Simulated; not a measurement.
# La4Ga4Ge4, a composed functional: a self-consistent calculation at fixed positions

Program: an electronic-structure code (development build), plane waves with its own PAW datasets. The cell is a known structure type with other elements put in, then strained and with its atoms displaced. It was generated, and needn't be a real material.

## Input

Lengths are in Å, energies in eV and positions fractional. Keys for the starting density, mixing and convergence are left out.

```yaml
crystal:
  lattice:
    - [2.104993, 3.715982, -0.046286]
    - [-2.145884, 3.73959, -0.019613]
    - [-0.112839, -0.160953, 17.702104]
  atoms:
    - { symbol: La, position: [0.028214, 0.922203, 0.008302] }
    - { symbol: La, position: [0.045119, 0.974048, 0.482113] }
    - { symbol: La, position: [0.983204, 0.963543, 0.250449] }
    - { symbol: La, position: [0.985158, 0.982807, 0.757164] }
    - { symbol: Ga, position: [0.682168, 0.695313, 0.160892] }
    - { symbol: Ga, position: [0.356714, 0.257613, 0.642884] }
    - { symbol: Ga, position: [0.656042, 0.699135, 0.344124] }
    - { symbol: Ga, position: [0.353853, 0.329144, 0.856427] }
    - { symbol: Ge, position: [0.334526, 0.309076, 0.108005] }
    - { symbol: Ge, position: [0.561158, 0.689042, 0.617065] }
    - { symbol: Ge, position: [0.307449, 0.368911, 0.376335] }
    - { symbol: Ge, position: [0.659119, 0.691474, 0.890598] }
kpoints:
  mp_grid: { grid: [5, 5, 1], shift: [0.0, 0.5, 0.0] }
magnetization:
  spin_polarized: false
scf:
  occupations: { method: fermi_dirac }
  lower_state_search: "off"
hamiltonian:
  pseudopotentials: { kind: paw }
  xc: { exchange: r2scan, correlation: pbesol }
basis:
  ecutwfc: 500
```

## Result

- Free energy: -57521.4863 eV per cell, -4793.4572 eV per atom (its zero depends on the PAW datasets)
- Energy extrapolated to zero smearing: -57521.4047 eV per cell
- Valence electrons: 152
- k-points at the start of the run: 13
- Spin: not polarised

Electrons near each atom are the smooth valence density's integral over a sphere (radii in Å: La 1.40, Ga 1.40, Ge 1.40). The spheres may overlap, only waves up to 11 Å⁻¹ are summed, and the values aren't ionic charges.

| Atom | Electrons |
|---|---|
| La 1 | 8.22 |
| La 2 | 8.20 |
| La 3 | 8.39 |
| La 4 | 8.24 |
| Ga 5 | 12.29 |
| Ga 6 | 12.28 |
| Ga 7 | 12.36 |
| Ga 8 | 12.26 |
| Ge 9 | 13.12 |
| Ge 10 | 13.18 |
| Ge 11 | 13.22 |
| Ge 12 | 13.14 |

Long-wave Fourier components of the smooth valence density, as its integral over the cell times exp(-iG·r), in electrons:

| h k l | d, Å | Re | Im |
|---|---|---|---|
| 0 0 1 | 17.699 | 1.46 | -3.52 |
| 0 0 2 | 8.850 | -9.01 | 2.46 |
| 0 0 3 | 5.900 | 3.68 | 3.31 |
| 0 0 4 | 4.425 | -52.4 | -1.33 |
| 1 1 0 | 3.727 | -22.4 | 3.43 |
| 0 1 0 | 3.710 | -10.6 | 7.57 |
| 1 0 0 | 3.675 | -26.4 | -6.07 |
| 1 1 -1 | 3.660 | -5.52 | 0.70 |
| 1 1 1 | 3.634 | -4.28 | 10.5 |
| 0 1 1 | 3.633 | 5.92 | 3.30 |
| 0 1 -1 | 3.630 | -7.56 | -2.70 |
| 1 0 -1 | 3.612 | -2.89 | 11.4 |
| 1 0 1 | 3.584 | 8.40 | -1.96 |
| 0 0 5 | 3.540 | 0.00 | -3.25 |

This state isn't known to be the ground state.
